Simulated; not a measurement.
# O4LuGeLi2, PBE: a self-consistent calculation at fixed positions

Program: an electronic-structure code (development build), plane waves with its own PAW datasets. The cell is a known structure type with other elements put in, then strained and with its atoms displaced. It was generated, and needn't be a real material.

## Input

Lengths are in Å, energies in eV and positions fractional. Keys for the starting density, mixing and convergence are left out.

```yaml
crystal:
  lattice:
    - [-2.63342, 2.68886, 3.439912]
    - [2.599791, -2.613546, 3.354988]
    - [2.558778, 2.538905, -3.381203]
  atoms:
    - { symbol: O, position: [0.341234, 0.357386, 0.41592] }
    - { symbol: O, position: [0.691788, 0.056415, 0.044637] }
    - { symbol: O, position: [0.973189, 0.888988, 0.579554] }
    - { symbol: O, position: [0.066242, 0.649246, 0.990037] }
    - { symbol: Lu, position: [0.490612, 0.474713, 0.994994] }
    - { symbol: Ge, position: [0.974637, 0.015253, 0.976291] }
    - { symbol: Li, position: [0.70947, 0.204908, 0.462234] }
    - { symbol: Li, position: [0.230259, 0.764342, 0.506023] }
kpoints:
  mp_grid: { grid: [4, 5, 5], shift: [0.0, 0.5, 0.5] }
magnetization:
  spin_polarized: false
scf:
  occupations: { method: fermi_dirac }
  lower_state_search: "off"
hamiltonian:
  pseudopotentials: { kind: paw }
  xc: pbe
basis:
  ecutwfc: 420
```

## Result

- Free energy: -21711.2224 eV per cell, -2713.9028 eV per atom (its zero depends on the PAW datasets)
- Energy extrapolated to zero smearing: -21711.1788 eV per cell
- Valence electrons: 69
- k-points at the start of the run: 51
- Spin: not polarised

Electrons near each atom are the smooth valence density's integral over a sphere (radii in Å: O 0.95, Lu 1.40, Ge 1.40, Li 1.40). The spheres may overlap, only waves up to 11 Å⁻¹ are summed, and the values aren't ionic charges.

| Atom | Electrons |
|---|---|
| O 1 | 5.70 |
| O 2 | 5.86 |
| O 3 | 5.79 |
| O 4 | 5.64 |
| Lu 5 | 22.71 |
| Ge 6 | 14.88 |
| Li 7 | 3.61 |
| Li 8 | 4.37 |

Long-wave Fourier components of the smooth valence density, as its integral over the cell times exp(-iG·r), in electrons:

| h k l | d, Å | Re | Im |
|---|---|---|---|
| 1 0 0 | 4.187 | -3.99 | -0.27 |
| 1 0 -1 | 4.127 | -7.04 | 0.43 |
| 0 1 -1 | 4.098 | -3.91 | -4.15 |
| 0 1 0 | 4.089 | -5.28 | -2.41 |
| 1 -1 0 | 3.724 | 26.6 | -0.39 |
| 0 0 1 | 3.619 | 26.1 | 0.55 |
| 1 1 -1 | 3.397 | 20.0 | 1.70 |
| 1 -1 1 | 2.613 | 16.7 | 5.62 |
| 1 -1 -1 | 2.578 | 12.7 | 1.09 |
| 2 0 -1 | 2.538 | 24.5 | -9.75 |
| 1 1 0 | 2.487 | 27.0 | 19.2 |
| 0 2 -1 | 2.482 | 28.2 | -11.0 |
| 1 1 -2 | 2.466 | 25.6 | 14.4 |
| 2 -1 0 | 2.244 | -10.4 | -4.09 |

This state isn't known to be the ground state.
